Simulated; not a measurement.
# Cu4Sm3Ge4, r2SCAN: a self-consistent calculation at fixed positions

Program: an electronic-structure code (development build), plane waves with its own PAW datasets. The cell is a known structure type with other elements put in, then strained and with its atoms displaced. It was generated, and needn't be a real material.

## Input

Lengths are in Å, energies in eV and positions fractional. Keys for the starting density, mixing and convergence are left out.

```yaml
crystal:
  lattice:
    - [-0.007827, 0.003291, 4.392049]
    - [0.012794, -6.936555, -0.005217]
    - [7.232146, 3.45323, -2.206411]
  atoms:
    - { symbol: Cu, position: [0.309029, 0.122501, 0.650429] }
    - { symbol: Cu, position: [0.701506, 0.923131, 0.38914] }
    - { symbol: Cu, position: [0.352473, 0.530163, 0.650798] }
    - { symbol: Cu, position: [0.68579, 0.520074, 0.364379] }
    - { symbol: Sm, position: [0.130654, 0.155467, 0.243649] }
    - { symbol: Sm, position: [0.844367, 0.897934, 0.760643] }
    - { symbol: Ge, position: [0.238927, 0.705214, 0.433554] }
    - { symbol: Ge, position: [0.844791, 0.320008, 0.578351] }
    - { symbol: Sm, position: [0.038783, 0.506191, 0.028784] }
    - { symbol: Ge, position: [0.511085, 0.834935, 0.99168] }
    - { symbol: Ge, position: [0.489076, 0.223014, 0.037797] }
kpoints:
  mp_grid: { grid: [4, 3, 3], shift: [0.5, 0.0, 0.0] }
magnetization:
  spin_polarized: false
scf:
  occupations: { method: fermi_dirac }
  lower_state_search: standard
hamiltonian:
  pseudopotentials: { kind: paw }
  xc: r2scan
basis:
  ecutwfc: 500
```

## Result

- Free energy: -68500.8676 eV per cell, -6227.3516 eV per atom (its zero depends on the PAW datasets)
- Energy extrapolated to zero smearing: -68500.5998 eV per cell
- Valence electrons: 180
- k-points at the start of the run: 18
- Spin: not polarised

Electrons near each atom are the smooth valence density's integral over a sphere (radii in Å: Cu 1.40, Sm 1.40, Ge 1.40). The spheres may overlap, only waves up to 11 Å⁻¹ are summed, and the values aren't ionic charges.

| Atom | Electrons |
|---|---|
| Cu 1 | 18.38 |
| Cu 2 | 18.39 |
| Cu 3 | 18.55 |
| Cu 4 | 18.65 |
| Sm 5 | 13.77 |
| Sm 6 | 13.73 |
| Ge 7 | 13.08 |
| Ge 8 | 13.01 |
| Sm 9 | 13.68 |
| Ge 10 | 13.04 |
| Ge 11 | 13.20 |

Long-wave Fourier components of the smooth valence density, as the integral over the cell of the density times exp(-iG·r), in electrons:

| h k l | d, Å | Re | Im |
|---|---|---|---|
| 0 0 1 | 7.235 | -29.2 | 0.07 |
| 0 1 0 | 6.264 | -1.98 | -2.00 |
| 0 1 -1 | 6.246 | 4.58 | -7.90 |
| 1 0 -1 | 4.207 | -17.2 | -2.21 |
| 1 0 0 | 4.199 | -18.0 | -1.23 |
| 0 1 1 | 3.967 | 10.3 | -0.98 |
| 0 1 -2 | 3.953 | 25.0 | -0.20 |
| 1 -1 0 | 3.713 | 6.58 | 11.6 |
| 1 1 -1 | 3.708 | -6.81 | 4.21 |
| 0 0 2 | 3.617 | 13.3 | -6.64 |
| 0 2 -1 | 3.468 | -12.8 | 6.18 |
| 1 -1 -1 | 3.310 | -6.03 | -7.81 |
| 1 1 -2 | 3.301 | -8.16 | 0.26 |
| 1 1 0 | 3.299 | -14.3 | -0.89 |

This state isn't known to be the ground state. Spin polarisation was switched off, and a magnetic state may lie much lower.
